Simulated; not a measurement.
# GeAs4O8, PBE: a self-consistent calculation at fixed positions

Program: an electronic-structure code (development build), plane waves with its own PAW datasets. The cell is a known structure type with other elements put in, then strained and with its atoms displaced. It was generated, and needn't be a real material.

## Input

Lengths are in Å, energies in eV and positions fractional. Keys for the starting density, mixing and convergence are left out.

```yaml
crystal:
  lattice:
    - [0.114647, 2.91705, -0.07736]
    - [6.18011, -1.226389, 0.113689]
    - [-0.731465, 1.631081, -8.025704]
  atoms:
    - { symbol: Ge, position: [0.003644, 0.001741, 0.002995] }
    - { symbol: As, position: [0.754537, 0.151518, 0.637721] }
    - { symbol: As, position: [0.237486, 0.842814, 0.360463] }
    - { symbol: As, position: [0.467152, 0.650075, 0.715332] }
    - { symbol: As, position: [0.540774, 0.355517, 0.280718] }
    - { symbol: O, position: [0.151419, 0.104396, 0.778289] }
    - { symbol: O, position: [0.83718, 0.894875, 0.21658] }
    - { symbol: O, position: [0.633079, 0.826021, 0.539739] }
    - { symbol: O, position: [0.349823, 0.172211, 0.466289] }
    - { symbol: O, position: [0.450227, 0.810645, 0.924487] }
    - { symbol: O, position: [0.568618, 0.192905, 0.075277] }
    - { symbol: O, position: [0.885467, 0.476719, 0.690271] }
    - { symbol: O, position: [0.11203, 0.524721, 0.308102] }
kpoints:
  mp_grid: { grid: [6, 3, 3], shift: [0.5, 0.5, 0.5] }
magnetization:
  spin_polarized: false
scf:
  occupations: { method: gaussian, width: 0.0454 }
  lower_state_search: "off"
hamiltonian:
  pseudopotentials: { kind: paw }
  xc: pbe
basis:
  ecutwfc: 420
```

## Result

- Free energy: -28244.3900 eV per cell, -2172.6454 eV per atom (its zero depends on the PAW datasets)
- Energy extrapolated to zero smearing: -28244.3896 eV per cell
- Valence electrons: 122
- k-points at the start of the run: 27
- Spin: not polarised

Electrons near each atom are the smooth valence density's integral over a sphere (radii in Å: Ge 1.40, As 1.40, O 0.95). The spheres may overlap, only waves up to 11 Å⁻¹ are summed, and the values aren't ionic charges.

| Atom | Electrons |
|---|---|
| Ge 1 | 14.17 |
| As 2 | 14.94 |
| As 3 | 14.81 |
| As 4 | 15.40 |
| As 5 | 15.36 |
| O 6 | 5.82 |
| O 7 | 5.82 |
| O 8 | 5.81 |
| O 9 | 5.79 |
| O 10 | 5.81 |
| O 11 | 5.83 |
| O 12 | 5.88 |
| O 13 | 5.91 |

Long-wave Fourier components of the smooth valence density, as its integral over the cell times exp(-iG·r), in electrons:

| h k l | d, Å | Re | Im |
|---|---|---|---|
| 0 0 1 | 7.968 | -13.5 | -0.16 |
| 0 1 0 | 6.184 | 18.6 | 0.45 |
| 0 1 -1 | 5.177 | 12.4 | -0.97 |
| 0 1 1 | 4.638 | 7.04 | 0.17 |
| 0 0 2 | 3.984 | -16.0 | -1.65 |
| 0 1 -2 | 3.536 | 39.1 | 0.21 |
| 0 1 2 | 3.189 | 12.7 | -1.20 |
| 0 2 0 | 3.092 | -4.29 | -0.25 |
| 0 2 -1 | 2.999 | -22.6 | 0.88 |
| 1 0 1 | 2.850 | 0.51 | -0.15 |
| 1 0 0 | 2.825 | -10.5 | 0.67 |
| 0 2 1 | 2.779 | 43.9 | 0.28 |
| 1 -1 1 | 2.775 | -10.4 | 0.20 |
| 1 -1 0 | 2.705 | -0.04 | 0.32 |

This state isn't known to be the ground state.
